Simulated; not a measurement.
# Pd2Rh2As2, a composed functional: a self-consistent calculation at fixed positions

Program: an electronic-structure code (development build), plane waves with its own PAW datasets. The cell is a known structure type with other elements put in, then strained and with its atoms displaced. It was generated, and needn't be a real material.

## Input

Lengths are in Å, energies in eV and positions fractional. Keys for the starting density, mixing and convergence are left out.

```yaml
crystal:
  lattice:
    - [3.676484, 0.028492, -0.081802]
    - [0.028492, 3.587941, 0.061228]
    - [-0.14189, 0.106203, 6.440451]
  atoms:
    - { symbol: Pd, position: [0.735693, 0.255643, 0.016875] }
    - { symbol: Pd, position: [0.245076, 0.755633, 0.995242] }
    - { symbol: Rh, position: [0.241466, 0.257377, 0.359606] }
    - { symbol: Rh, position: [0.74628, 0.747671, 0.64159] }
    - { symbol: As, position: [0.239821, 0.263029, 0.756964] }
    - { symbol: As, position: [0.741193, 0.742825, 0.232833] }
kpoints:
  mp_grid: { grid: [5, 5, 3], shift: [0.0, 0.0, 0.0] }
magnetization:
  spin_polarized: false
scf:
  occupations: { method: tetrahedron }
  lower_state_search: "off"
hamiltonian:
  pseudopotentials: { kind: paw }
  xc: { exchange: { slater: 0.77, pbe: 0.23 }, correlation: pbesol }
basis:
  ecutwfc: 420
```

## Result

- Free energy: -35782.2703 eV per cell, -5963.7117 eV per atom (its zero depends on the PAW datasets)
- Valence electrons: 100
- k-points at the start of the run: 38
- Spin: not polarised

Electrons near each atom are the smooth valence density's integral over a sphere (radii in Å: Pd 1.40, Rh 1.40, As 1.40). The spheres may overlap, only waves up to 11 Å⁻¹ are summed, and the values aren't ionic charges.

| Atom | Electrons |
|---|---|
| Pd 1 | 18.11 |
| Pd 2 | 18.07 |
| Rh 3 | 16.22 |
| Rh 4 | 16.19 |
| As 5 | 14.63 |
| As 6 | 14.85 |

Long-wave Fourier components of the smooth valence density, as its integral over the cell times exp(-iG·r), in electrons:

| h k l | d, Å | Re | Im |
|---|---|---|---|
| 0 0 1 | 6.433 | 15.0 | -1.10 |
| 1 0 0 | 3.673 | -0.31 | -0.03 |
| 0 1 0 | 3.586 | -2.17 | 0.04 |
| 1 0 -1 | 3.253 | -5.90 | -0.08 |
| 0 0 2 | 3.216 | -0.94 | -3.15 |
| 0 1 1 | 3.179 | 1.95 | 0.73 |
| 1 0 1 | 3.130 | 3.93 | 1.30 |
| 0 1 -1 | 3.088 | -1.29 | 0.82 |
| 1 1 0 | 2.588 | -16.1 | -0.66 |
| 1 -1 0 | 2.545 | 15.9 | 0.45 |
| 1 0 -2 | 2.475 | -23.3 | -1.24 |
| 0 1 2 | 2.436 | 18.2 | 0.05 |
| 1 -1 -1 | 2.412 | -27.6 | -3.06 |
| 1 1 -1 | 2.407 | 29.0 | 1.45 |

This state isn't known to be the ground state.
